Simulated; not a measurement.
# F6FeSb, r2SCAN: a self-consistent calculation at fixed positions

Program: an electronic-structure code (development build), plane waves with its own PAW datasets. The cell is a known structure type with other elements put in, then strained and with its atoms displaced. It was generated, and needn't be a real material.

## Input

Lengths are in Å, energies in eV and positions fractional. Keys for the starting density, mixing and convergence are left out.

```yaml
crystal:
  lattice:
    - [5.230749, -0.027929, -0.043985]
    - [-2.639562, 4.753804, -0.052775]
    - [-2.662562, 1.517117, 4.8375]
  atoms:
    - { symbol: F, position: [0.414915, 0.985525, 0.252306] }
    - { symbol: F, position: [0.017755, 0.200133, 0.24482] }
    - { symbol: F, position: [0.808085, 0.573982, 0.251254] }
    - { symbol: F, position: [0.582469, 0.027451, 0.748263] }
    - { symbol: F, position: [0.969041, 0.816034, 0.740084] }
    - { symbol: F, position: [0.183401, 0.413834, 0.753804] }
    - { symbol: Fe, position: [0.508926, 0.501944, 0.500132] }
    - { symbol: Sb, position: [0.001865, 0.998333, 0.007501] }
kpoints:
  mp_grid: { grid: [4, 4, 4], shift: [0.0, 0.5, 0.5] }
magnetization:
  spin_polarized: false
scf:
  occupations: { method: fermi_dirac }
  lower_state_search: "off"
hamiltonian:
  pseudopotentials: { kind: paw }
  xc: r2scan
basis:
  ecutwfc: 500
```

## Result

- Free energy: -15839.4338 eV per cell, -1979.9292 eV per atom (its zero depends on the PAW datasets)
- Energy extrapolated to zero smearing: -15839.3628 eV per cell
- Valence electrons: 73
- k-points at the start of the run: 32
- Spin: not polarised

Electrons near each atom are the smooth valence density's integral over a sphere (radii in Å: F 0.96, Fe 1.40, Sb 1.40). The spheres may overlap, only waves up to 11 Å⁻¹ are summed, and the values aren't ionic charges.

| Atom | Electrons |
|---|---|
| F 1 | 6.71 |
| F 2 | 6.68 |
| F 3 | 6.66 |
| F 4 | 6.69 |
| F 5 | 6.68 |
| F 6 | 6.67 |
| Fe 7 | 14.56 |
| Sb 8 | 13.22 |

Long-wave Fourier components of the smooth valence density, as its integral over the cell times exp(-iG·r), in electrons:

| h k l | d, Å | Re | Im |
|---|---|---|---|
| 0 0 1 | 4.838 | -2.39 | -0.50 |
| 0 1 0 | 4.547 | 3.75 | -0.90 |
| 1 -1 -1 | 4.384 | 4.26 | 0.67 |
| 1 0 0 | 4.312 | 4.11 | 1.17 |
| 1 0 -1 | 3.913 | 19.5 | -0.77 |
| 0 1 1 | 3.911 | 18.6 | -0.43 |
| 1 -1 0 | 3.886 | 18.9 | -0.79 |
| 0 1 -1 | 2.926 | 22.8 | -0.84 |
| 1 -1 -2 | 2.848 | 23.0 | 0.64 |
| 1 0 1 | 2.798 | 21.9 | -1.19 |
| 1 -2 -1 | 2.717 | 5.26 | -0.44 |
| 1 1 0 | 2.691 | 4.68 | -1.01 |
| 2 -1 -1 | 2.615 | 5.07 | -2.03 |
| 1 0 -2 | 2.482 | -7.95 | 1.56 |

This state isn't known to be the ground state.
